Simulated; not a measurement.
# F6VHf, r2SCAN: a self-consistent calculation at fixed positions

Program: an electronic-structure code (development build), plane waves with its own PAW datasets. The cell is a slab in vacuum. It was generated, and needn't be a real material.

## Input

Lengths are in Å, energies in eV and positions fractional. Keys for the starting density, mixing and convergence are left out.

```yaml
crystal:
  lattice:
    - [5.532843, 0.0, 0.0]
    - [-2.55041, 4.92229, 0.0]
    - [0.0, 0.0, 20.46278094]
  atoms:
    - { symbol: F, position: [0.035429, 0.405714, 0.52924956], spin: 0.0 }
    - { symbol: F, position: [0.722487, 0.812973, 0.41538831], spin: 0.0 }
    - { symbol: F, position: [0.032035, 0.997434, 0.53432882], spin: 0.0 }
    - { symbol: F, position: [0.717342, 0.292242, 0.41923882], spin: 0.0 }
    - { symbol: F, position: [0.215544, 0.285667, 0.42057524], spin: 0.0 }
    - { symbol: F, position: [0.537627, 0.966538, 0.53182447], spin: 0.0 }
    - { symbol: V, position: [0.20107, 0.804859, 0.58461169], spin: 2.0 }
    - { symbol: Hf, position: [0.866908, 0.115736, 0.47274383], spin: 0.0 }
kpoints:
  mp_grid: { grid: [4, 4, 1], shift: [0.5, 0.5, 0.0] }
magnetization:
  spin_polarized: true
scf:
  occupations: { method: gaussian, width: 0.0364 }
hamiltonian:
  pseudopotentials: { kind: paw }
  xc: r2scan
efield:
  axis: 3
  dipole_correction: true
  amplitude: -0.148
basis:
  ecutwfc: 500
```

## Result

- Free energy: -23512.6863 eV per cell, -2939.0858 eV per atom (its zero depends on the PAW datasets)
- Energy extrapolated to zero smearing: -23512.6842 eV per cell
- Valence electrons: 81
- k-points at the start of the run: 8
- Spin: collinear
- Total spin moment of the cell: about 3.0 μB

Electrons near each atom are the smooth valence density's integral over a sphere (radii in Å: F 0.96, V 1.40, Hf 1.40). The spheres may overlap, only waves up to 11 Å⁻¹ are summed, and the values aren't ionic charges. The spin moments are the program's own, from other spheres that don't overlap.

| Atom | Electrons | Spin moment, μB |
|---|---|---|
| F 1 | 6.85 | -0.01 |
| F 2 | 6.75 | -0.03 |
| F 3 | 6.88 | 0.00 |
| F 4 | 6.74 | -0.07 |
| F 5 | 6.66 | -0.14 |
| F 6 | 6.79 | 0.01 |
| V 7 | 11.79 | 2.14 |
| Hf 8 | 25.32 | 0.00 |

Long-wave Fourier components of the smooth valence density, as its integral over the cell times exp(-iG·r), in electrons:

| h k l | d, Å | Re | Im |
|---|---|---|---|
| 0 0 1 | 20.463 | -75.0 | -4.30 |
| 0 0 2 | 10.231 | 59.0 | 7.62 |
| 0 0 3 | 6.821 | -37.4 | -9.07 |
| 0 0 4 | 5.116 | 15.9 | 8.18 |
| 0 1 0 | 4.922 | 26.4 | -13.3 |
| 1 0 0 | 4.913 | 22.9 | 11.2 |
| 0 1 1 | 4.786 | -35.3 | 14.6 |
| 0 1 -1 | 4.786 | -15.3 | 12.6 |
| 1 0 1 | 4.777 | -10.9 | -10.4 |
| 1 0 -1 | 4.777 | -33.3 | -12.4 |
| 1 -1 0 | 4.732 | -6.47 | 24.4 |
| 1 -1 1 | 4.610 | 13.2 | -31.8 |
| 1 -1 -1 | 4.610 | -1.28 | -16.7 |
| 0 1 2 | 4.436 | 39.8 | -15.7 |

This state isn't known to be the ground state.
